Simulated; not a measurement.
# Cu2Sb2O7Hg, PBEsol: a self-consistent calculation at fixed positions

Program: an electronic-structure code (development build), plane waves with its own PAW datasets. The cell is a crystal's, with a point defect. It was generated, and needn't be a real material.

## Input

Lengths are in Å, energies in eV and positions fractional. Keys for the starting density, mixing and convergence are left out.

```yaml
crystal:
  lattice:
    - [3.884981, 4.5621, 0.017731]
    - [3.873832, -4.552539, 0.043766]
    - [1.797654, 0.016628, -5.002376]
  atoms:
    - { symbol: Cu, position: [0.314509, 0.695853, 0.503058] }
    - { symbol: Cu, position: [0.671962, 0.334708, 0.518309] }
    - { symbol: Sb, position: [0.204831, 0.199851, 0.104134] }
    - { symbol: Sb, position: [0.806149, 0.81023, 0.895358] }
    - { symbol: O, position: [0.004596, 0.017504, 0.991421] }
    - { symbol: O, position: [0.370184, 0.376038, 0.756416] }
    - { symbol: O, position: [0.560213, 0.602626, 0.215274] }
    - { symbol: O, position: [0.395498, 0.058684, 0.323772] }
    - { symbol: O, position: [0.931582, 0.604684, 0.694043] }
    - { symbol: O, position: [0.606335, 0.950308, 0.674862] }
    - { symbol: O, position: [0.062403, 0.368028, 0.320109] }
    - { symbol: Hg, position: [0.748771, 0.334565, 0.991405] }
kpoints:
  mp_grid: { grid: [3, 3, 4], shift: [0.5, 0.0, 0.5] }
magnetization:
  spin_polarized: false
scf:
  occupations: { method: fermi_dirac }
  lower_state_search: "off"
hamiltonian:
  pseudopotentials: { kind: paw }
  xc: pbesol
basis:
  ecutwfc: 420
```

## Result

- Free energy: -43574.5653 eV per cell, -3631.2138 eV per atom (its zero depends on the PAW datasets)
- Energy extrapolated to zero smearing: -43574.5007 eV per cell
- Valence electrons: 130
- k-points at the start of the run: 18
- Spin: not polarised

Electrons near each atom are the smooth valence density's integral over a sphere (radii in Å: Cu 1.40, Sb 1.40, O 0.95, Hg 1.40). The spheres may overlap, only waves up to 11 Å⁻¹ are summed, and the values aren't ionic charges.

| Atom | Electrons |
|---|---|
| Cu 1 | 18.21 |
| Cu 2 | 18.34 |
| Sb 3 | 14.33 |
| Sb 4 | 13.90 |
| O 5 | 5.95 |
| O 6 | 5.66 |
| O 7 | 5.56 |
| O 8 | 5.55 |
| O 9 | 5.69 |
| O 10 | 5.50 |
| O 11 | 5.62 |
| Hg 12 | 18.79 |

Long-wave Fourier components of the smooth valence density, as its integral over the cell times exp(-iG·r), in electrons:

| h k l | d, Å | Re | Im |
|---|---|---|---|
| 1 0 0 | 5.710 | -9.65 | 14.4 |
| 0 1 0 | 5.707 | -15.6 | -16.0 |
| 0 0 1 | 5.016 | -1.08 | 3.77 |
| 1 -1 0 | 4.557 | -6.34 | -8.80 |
| 1 0 1 | 4.379 | 4.60 | 17.2 |
| 0 1 1 | 4.357 | 0.95 | -15.4 |
| 1 1 0 | 3.661 | 16.5 | -8.45 |
| 1 1 1 | 3.573 | -39.3 | -5.09 |
| 1 -1 1 | 3.383 | 35.3 | -6.11 |
| 0 1 -1 | 3.367 | 24.8 | -11.7 |
| 1 -1 -1 | 3.364 | 28.8 | -2.33 |
| 1 0 -1 | 3.358 | 37.7 | 13.4 |
| 2 0 0 | 2.855 | -28.1 | 0.50 |
| 0 2 0 | 2.854 | -24.0 | 13.7 |

This state isn't known to be the ground state.
